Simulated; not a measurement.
# K4H4O4, revPBE: a self-consistent calculation at fixed positions

Program: an electronic-structure code (development build), plane waves with its own PAW datasets. The cell is a slab in vacuum. It was generated, and needn't be a real material.

## Input

Lengths are in Å, energies in eV and positions fractional. Keys for the starting density, mixing and convergence are left out.

```yaml
crystal:
  lattice:
    - [5.950488, 0.0, 0.0]
    - [2.448988, 7.49115, 0.0]
    - [0.0, 0.0, 15.750503]
  atoms:
    - { symbol: K, position: [0.248596, 0.047899, 0.0622] }
    - { symbol: K, position: [0.268087, 0.434443, 0.192141] }
    - { symbol: K, position: [0.780759, 0.926303, 0.188812] }
    - { symbol: K, position: [0.745569, 0.553741, 0.060041] }
    - { symbol: H, position: [0.692949, 0.235151, 0.035058] }
    - { symbol: H, position: [0.820638, 0.256948, 0.164172] }
    - { symbol: H, position: [0.32086, 0.754123, 0.220437] }
    - { symbol: H, position: [0.209344, 0.727913, 0.093674] }
    - { symbol: O, position: [0.555702, 0.207473, 0.066317] }
    - { symbol: O, position: [0.957032, 0.281864, 0.192941] }
    - { symbol: O, position: [0.457752, 0.775726, 0.188667] }
    - { symbol: O, position: [0.058175, 0.709351, 0.060984] }
kpoints:
  mp_grid: { grid: [3, 3, 1], shift: [0.0, 0.5, 0.0] }
magnetization:
  spin_polarized: false
scf:
  occupations: { method: fermi_dirac }
  lower_state_search: "off"
hamiltonian:
  pseudopotentials: { kind: paw }
  xc: revpbe
basis:
  ecutwfc: 420
```

## Result

- Free energy: -8505.8489 eV per cell, -708.8207 eV per atom (its zero depends on the PAW datasets)
- Energy extrapolated to zero smearing: -8505.8489 eV per cell
- Valence electrons: 64
- k-points at the start of the run: 5
- Spin: not polarised

Electrons near each atom are the smooth valence density's integral over a sphere (radii in Å: K 1.40, H 0.66, O 0.95). The spheres may overlap, only waves up to 11 Å⁻¹ are summed, and the values aren't ionic charges.

| Atom | Electrons |
|---|---|
| K 1 | 7.84 |
| K 2 | 7.84 |
| K 3 | 7.84 |
| K 4 | 7.84 |
| H 5 | 0.93 |
| H 6 | 1.00 |
| H 7 | 0.97 |
| H 8 | 0.83 |
| O 9 | 5.70 |
| O 10 | 5.73 |
| O 11 | 5.72 |
| O 12 | 5.66 |

Long-wave Fourier components of the smooth valence density, as its integral over the cell times exp(-iG·r), in electrons:

| h k l | d, Å | Re | Im |
|---|---|---|---|
| 0 0 1 | 15.751 | 40.5 | -41.2 |
| 0 0 2 | 7.875 | -0.80 | -41.1 |
| 0 1 0 | 7.491 | -0.31 | 0.67 |
| 0 1 1 | 6.765 | 0.53 | 0.69 |
| 0 1 -1 | 6.765 | -0.42 | 0.08 |
| 1 0 0 | 5.656 | 0.39 | -0.19 |
| 0 1 2 | 5.428 | 0.86 | -0.29 |
| 0 1 -2 | 5.428 | 0.00 | 0.06 |
| 1 1 0 | 5.391 | -3.32 | -0.02 |
| 1 0 1 | 5.323 | -0.36 | -0.19 |
| 1 0 -1 | 5.323 | 0.45 | 0.59 |
| 0 0 3 | 5.250 | -14.0 | -13.2 |
| 1 1 1 | 5.100 | -1.64 | 1.65 |
| 1 1 -1 | 5.100 | -2.71 | -2.53 |

This state isn't known to be the ground state.
